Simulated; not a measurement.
# N2Ga2Rb2, PBE: a self-consistent calculation at fixed positions

Program: an electronic-structure code (development build), plane waves with its own PAW datasets. The cell is a known structure type with other elements put in, then strained and with its atoms displaced. It was generated, and needn't be a real material.

## Input

Lengths are in Å, energies in eV and positions fractional. Keys for the starting density, mixing and convergence are left out.

```yaml
crystal:
  lattice:
    - [5.45062, -0.024449, 0.048597]
    - [-0.020915, 4.62514, -0.017396]
    - [0.058986, -0.024682, 6.606813]
  atoms:
    - { symbol: "N", position: [0.25262, 0.00956, 0.30672] }
    - { symbol: "N", position: [0.763972, 0.945428, 0.700188] }
    - { symbol: Ga, position: [0.029146, 0.015978, 0.003567] }
    - { symbol: Ga, position: [0.461789, 0.999192, 0.009318] }
    - { symbol: Rb, position: [0.257435, 0.530995, 0.701169] }
    - { symbol: Rb, position: [0.771284, 0.495478, 0.291659] }
kpoints:
  mp_grid: { grid: [4, 4, 3], shift: [0.5, 0.5, 0.0] }
magnetization:
  spin_polarized: false
scf:
  occupations: { method: fermi_dirac }
  lower_state_search: "off"
hamiltonian:
  pseudopotentials: { kind: paw }
  xc: pbe
basis:
  ecutwfc: 420
```

## Result

- Free energy: -14862.6905 eV per cell, -2477.1151 eV per atom (its zero depends on the PAW datasets)
- Energy extrapolated to zero smearing: -14862.6246 eV per cell
- Valence electrons: 54
- k-points at the start of the run: 24
- Spin: not polarised

Electrons near each atom are the smooth valence density's integral over a sphere (radii in Å: N 1.02, Ga 1.40, Rb 1.40). The spheres may overlap, only waves up to 11 Å⁻¹ are summed, and the values aren't ionic charges.

| Atom | Electrons |
|---|---|
| N 1 | 4.36 |
| N 2 | 4.26 |
| Ga 3 | 11.85 |
| Ga 4 | 11.87 |
| Rb 5 | 7.48 |
| Rb 6 | 7.47 |

Long-wave Fourier components of the smooth valence density, as its integral over the cell times exp(-iG·r), in electrons:

| h k l | d, Å | Re | Im |
|---|---|---|---|
| 0 0 1 | 6.606 | 16.3 | -0.90 |
| 1 0 0 | 5.450 | 1.05 | -4.88 |
| 0 1 0 | 4.625 | 18.0 | 1.17 |
| 1 0 1 | 4.241 | 2.84 | -4.21 |
| 1 0 -1 | 4.168 | -2.89 | -3.73 |
| 0 1 -1 | 3.802 | 23.3 | -0.73 |
| 0 1 1 | 3.776 | 17.9 | -2.36 |
| 1 -1 0 | 3.542 | 0.44 | -3.53 |
| 1 1 0 | 3.511 | -0.68 | -5.43 |
| 0 0 2 | 3.303 | 5.15 | -1.58 |
| 1 -1 1 | 3.144 | -14.5 | -1.28 |
| 1 1 1 | 3.108 | -14.6 | -3.66 |
| 1 -1 -1 | 3.099 | 14.6 | -4.46 |
| 1 1 -1 | 3.093 | 14.7 | -5.97 |

This state isn't known to be the ground state.
